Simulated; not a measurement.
# CrH, a composed functional: a self-consistent calculation at fixed positions

Program: an electronic-structure code (development build), plane waves with its own PAW datasets. The cell is a known structure type with other elements put in, at an estimated volume. It was generated, and needn't be a real material.

## Input

Lengths are in Å, energies in eV and positions fractional. Keys for the starting density, mixing and convergence are left out.

```yaml
crystal:
  lattice:
    - [0.0, 2.077384, 2.077384]
    - [2.077384, 0.0, 2.077384]
    - [2.077384, 2.077384, 0.0]
  atoms:
    - { symbol: Cr, position: [0.0, 0.0, 0.0] }
    - { symbol: H, position: [0.5, 0.5, 0.5] }
kpoints:
  mp_grid: { grid: [7, 7, 7], shift: [0.0, 0.0, 0.0] }
magnetization:
  spin_polarized: false
scf:
  occupations: { method: fermi_dirac }
  lower_state_search: "off"
hamiltonian:
  pseudopotentials: { kind: paw }
  xc: { exchange: { pbe: 0.36, slater: 0.64 }, correlation: vwn5 }
basis:
  ecutwfc: 420
```

## Result

- Free energy: -3367.1795 eV per cell, -1683.5897 eV per atom (its zero depends on the PAW datasets)
- Energy extrapolated to zero smearing: -3367.1396 eV per cell
- Valence electrons: 15
- k-points at the start of the run: 20
- Spin: not polarised

Electrons near each atom are the smooth valence density's integral over a sphere (radii in Å: Cr 1.40, H 0.66). The spheres may overlap, only waves up to 11 Å⁻¹ are summed, and the values aren't ionic charges.

| Atom | Electrons |
|---|---|
| Cr 1 | 13.24 |
| H 2 | 0.63 |

Long-wave Fourier components of the smooth valence density, as its integral over the cell times exp(-iG·r), in electrons:

| h k l | d, Å | Re | Im |
|---|---|---|---|
| 0 0 1 | 2.399 | 7.36 | 0.00 |
| 0 1 0 | 2.399 | 7.36 | 0.00 |
| 1 0 0 | 2.399 | 7.36 | 0.00 |
| 1 1 1 | 2.399 | 7.36 | 0.00 |
| 0 1 1 | 2.077 | 7.25 | 0.00 |
| 1 0 1 | 2.077 | 7.25 | 0.00 |
| 1 1 0 | 2.077 | 7.25 | 0.00 |
| 0 1 -1 | 1.469 | 4.56 | 0.00 |
| 1 0 -1 | 1.469 | 4.56 | 0.00 |
| 1 1 2 | 1.469 | 4.56 | 0.00 |
| 1 2 1 | 1.469 | 4.56 | 0.00 |
| 1 -1 0 | 1.469 | 4.56 | 0.00 |
| 2 1 1 | 1.469 | 4.56 | 0.00 |
| 0 1 2 | 1.253 | 2.99 | 0.00 |

This state isn't known to be the ground state.
